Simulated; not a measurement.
# LiBr, a composed functional: a self-consistent calculation at fixed positions

Program: an electronic-structure code (development build), plane waves with its own PAW datasets. The cell is a known structure type with other elements put in, at an estimated volume. It was generated, and needn't be a real material.

## Input

Lengths are in Å, energies in eV and positions fractional. Keys for the starting density, mixing and convergence are left out.

```yaml
crystal:
  lattice:
    - [0.0, 2.805908, 2.805908]
    - [2.805908, 0.0, 2.805908]
    - [2.805908, 2.805908, 0.0]
  atoms:
    - { symbol: Li, position: [0.0, 0.0, 0.0] }
    - { symbol: Br, position: [0.5, 0.5, 0.5] }
kpoints:
  mp_grid: { grid: [6, 6, 6], shift: [0.0, 0.0, 0.0] }
magnetization:
  spin_polarized: false
scf:
  occupations: { method: methfessel_paxton, width: 0.2219 }
  lower_state_search: "off"
hamiltonian:
  pseudopotentials: { kind: paw }
  xc: { exchange: { slater: 0.2, rpw86: 0.8 }, correlation: pbesol }
basis:
  ecutwfc: 420
```

## Result

- Free energy: -2999.9344 eV per cell, -1499.9672 eV per atom (its zero depends on the PAW datasets)
- Energy extrapolated to zero smearing: -2999.9344 eV per cell
- Valence electrons: 10
- k-points at the start of the run: 16
- Spin: not polarised

Electrons near each atom are the smooth valence density's integral over a sphere (radii in Å: Li 1.40, Br 1.40). The spheres may overlap, only waves up to 11 Å⁻¹ are summed, and the values aren't ionic charges.

| Atom | Electrons |
|---|---|
| Li 1 | 2.45 |
| Br 2 | 6.10 |

Long-wave Fourier components of the smooth valence density, as its integral over the cell times exp(-iG·r), in electrons:

| h k l | d, Å | Re | Im |
|---|---|---|---|
| 0 0 1 | 3.240 | -1.43 | 0.00 |
| 0 1 0 | 3.240 | -1.43 | 0.00 |
| 1 0 0 | 3.240 | -1.43 | 0.00 |
| 1 1 1 | 3.240 | -1.43 | 0.00 |
| 0 1 1 | 2.806 | 4.24 | 0.00 |
| 1 0 1 | 2.806 | 4.24 | 0.00 |
| 1 1 0 | 2.806 | 4.24 | 0.00 |
| 0 1 -1 | 1.984 | 2.20 | 0.00 |
| 1 0 -1 | 1.984 | 2.20 | 0.00 |
| 1 1 2 | 1.984 | 2.20 | 0.00 |
| 1 -1 0 | 1.984 | 2.20 | 0.00 |
| 1 2 1 | 1.984 | 2.20 | 0.00 |
| 2 1 1 | 1.984 | 2.20 | 0.00 |
| 1 1 -1 | 1.692 | 1.21 | 0.00 |

This state isn't known to be the ground state.
